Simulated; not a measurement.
# La6Ga2O6, r2SCAN: a self-consistent calculation at fixed positions

Program: an electronic-structure code (development build), plane waves with its own PAW datasets. The cell is a known structure type with other elements put in, at an estimated volume. It was generated, and needn't be a real material.

## Input

Lengths are in Å, energies in eV and positions fractional. Keys for the starting density, mixing and convergence are left out.

```yaml
crystal:
  lattice:
    - [0.0, 3.987694, 0.0]
    - [6.730022, -1.993847, 0.0]
    - [-0.999566, 1.993847, -10.532271]
  atoms:
    - { symbol: La, position: [0.61891, 0.79292, 0.5551] }
    - { symbol: La, position: [0.38109, 0.20708, 0.4449] }
    - { symbol: La, position: [0.62741, 0.35633, 0.10151] }
    - { symbol: La, position: [0.37259, 0.64367, 0.89849] }
    - { symbol: La, position: [0.15413, 0.10214, 0.79388] }
    - { symbol: La, position: [0.84587, 0.89786, 0.20612] }
    - { symbol: Ga, position: [0.12196, 0.56169, 0.31777] }
    - { symbol: Ga, position: [0.87804, 0.43831, 0.68223] }
    - { symbol: O, position: [0.1891, 0.9672, 0.589] }
    - { symbol: O, position: [0.8109, 0.0328, 0.411] }
    - { symbol: O, position: [0.4367, 0.0751, 0.2017] }
    - { symbol: O, position: [0.5633, 0.9249, 0.7983] }
    - { symbol: O, position: [0.1614, 0.3105, 0.9877] }
    - { symbol: O, position: [0.8386, 0.6895, 0.0123] }
kpoints:
  mp_grid: { grid: [5, 3, 2], shift: [0.0, 0.5, 0.0] }
magnetization:
  spin_polarized: false
scf:
  occupations: { method: fermi_dirac }
  lower_state_search: "off"
hamiltonian:
  pseudopotentials: { kind: paw }
  xc: r2scan
basis:
  ecutwfc: 500
```

## Result

- Free energy: -48602.1271 eV per cell, -3471.5805 eV per atom (its zero depends on the PAW datasets)
- Energy extrapolated to zero smearing: -48601.9958 eV per cell
- Valence electrons: 128
- k-points at the start of the run: 16
- Spin: not polarised

Electrons near each atom are the smooth valence density's integral over a sphere (radii in Å: La 1.40, Ga 1.40, O 0.95). The spheres may overlap, only waves up to 11 Å⁻¹ are summed, and the values aren't ionic charges.

| Atom | Electrons |
|---|---|
| La 1 | 8.28 |
| La 2 | 8.28 |
| La 3 | 8.37 |
| La 4 | 8.37 |
| La 5 | 8.37 |
| La 6 | 8.37 |
| Ga 7 | 11.93 |
| Ga 8 | 11.93 |
| O 9 | 5.81 |
| O 10 | 5.81 |
| O 11 | 5.75 |
| O 12 | 5.75 |
| O 13 | 5.75 |
| O 14 | 5.75 |

Long-wave Fourier components of the smooth valence density, as its integral over the cell times exp(-iG·r), in electrons:

| h k l | d, Å | Re | Im |
|---|---|---|---|
| 0 0 1 | 10.532 | -2.52 | 0.00 |
| 0 1 0 | 6.700 | 2.61 | 0.00 |
| 0 1 -1 | 5.912 | -9.50 | 0.00 |
| 0 1 1 | 5.426 | -10.6 | 0.00 |
| 0 0 2 | 5.266 | -5.45 | 0.00 |
| 0 1 -2 | 4.345 | 0.66 | 0.00 |
| 0 1 2 | 3.962 | -5.26 | 0.00 |
| 1 0 0 | 3.779 | 5.04 | 0.00 |
| 1 -1 1 | 3.779 | 5.04 | 0.00 |
| 1 0 1 | 3.743 | -3.63 | 0.00 |
| 1 -1 0 | 3.743 | -3.63 | 0.00 |
| 0 0 3 | 3.511 | 5.70 | 0.00 |
| 1 0 -1 | 3.396 | -2.92 | 0.00 |
| 1 -1 2 | 3.396 | -2.92 | 0.00 |

This state isn't known to be the ground state.
